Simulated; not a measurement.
# Li2W2O4, r2SCAN with spin-orbit coupling: a self-consistent calculation at fixed positions

Program: an electronic-structure code (development build), plane waves with its own PAW datasets. The cell is a known structure type with other elements put in, at an estimated volume. It was generated, and needn't be a real material.

## Input

Lengths are in Å, energies in eV and positions fractional. Keys for the starting density, mixing and convergence are left out.

```yaml
crystal:
  lattice:
    - [0.0, 4.196632, 0.0]
    - [4.196632, 0.0, 0.0]
    - [2.098316, 2.098316, -4.842267]
  atoms:
    - { symbol: Li, position: [0.5, 0.5, 0.0] }
    - { symbol: Li, position: [0.25, 0.75, 0.5] }
    - { symbol: W, position: [0.0, 0.0, 0.0], spin: 1, spin_axis: [0.36947, 0.36947, -0.85263] }
    - { symbol: W, position: [0.75, 0.25, 0.5], spin: -1, spin_axis: [0.36947, 0.36947, -0.85263] }
    - { symbol: O, position: [0.2234, 0.2234, 0.5532] }
    - { symbol: O, position: [0.9734, 0.4734, 0.0532] }
    - { symbol: O, position: [0.5266, 0.0266, 0.9468] }
    - { symbol: O, position: [0.7766, 0.7766, 0.4468] }
kpoints:
  mp_grid: { grid: [5, 5, 4], shift: [0.0, 0.0, 0.0] }
magnetization:
  noncollinear: true
  spin_orbit: true
scf:
  occupations: { method: fermi_dirac, width: 0.0141 }
hamiltonian:
  pseudopotentials: { kind: paw_fr }
  xc: r2scan
basis:
  ecutwfc: 500
```

## Result

- Free energy: -23432.1109 eV per cell, -2929.0139 eV per atom (its zero depends on the PAW datasets)
- Energy extrapolated to zero smearing: -23432.1099 eV per cell
- Valence electrons: 58
- k-points at the start of the run: 60
- Spin: spinor wavefunctions
- Total spin moment of the cell: about (0.0, 0.0, 0.0) μB

Electrons near each atom are the smooth valence density's integral over a sphere (radii in Å: Li 1.40, W 1.40, O 0.95). The spheres may overlap, only waves up to 11 Å⁻¹ are summed, and the values aren't ionic charges. The spin moments are the program's own, under a smooth weight round each atom that overlaps its neighbours', so an atom can show some of a neighbour's spin and they needn't add up to the total.

| Atom | Electrons | Spin moment (x, y, z), μB |
|---|---|---|
| Li 1 | 3.12 | 0.01, 0.01, -0.01 |
| Li 2 | 3.12 | -0.01, -0.01, 0.01 |
| W 3 | 12.60 | 0.59, 0.59, -1.36 |
| W 4 | 12.60 | -0.59, -0.59, 1.36 |
| O 5 | 5.79 | -0.06, -0.06, 0.15 |
| O 6 | 5.79 | 0.06, 0.06, -0.15 |
| O 7 | 5.79 | 0.06, 0.06, -0.15 |
| O 8 | 5.79 | -0.06, -0.06, 0.15 |

Long-wave Fourier components of the smooth valence density, as its integral over the cell times exp(-iG·r), in electrons:

| h k l | d, Å | Re | Im |
|---|---|---|---|
| 0 1 0 | 3.851 | 8.77 | -8.77 |
| 0 1 1 | 3.851 | 8.77 | 8.77 |
| 1 0 0 | 3.851 | 8.77 | 8.77 |
| 1 0 1 | 3.851 | 8.77 | -8.77 |
| 0 1 2 | 2.559 | 0.47 | -0.47 |
| 0 1 -1 | 2.559 | 0.48 | 0.48 |
| 1 0 2 | 2.559 | 0.47 | 0.47 |
| 1 0 -1 | 2.559 | 0.48 | -0.48 |
| 1 1 0 | 2.530 | 0.34 | 0.00 |
| 1 1 2 | 2.530 | 0.33 | 0.00 |
| 1 -1 1 | 2.530 | 0.34 | 0.00 |
| 1 -1 -1 | 2.530 | 0.34 | 0.00 |
| 0 0 2 | 2.421 | 26.6 | 0.00 |
| 0 2 1 | 2.098 | 24.7 | 0.00 |

This state isn't known to be the ground state.
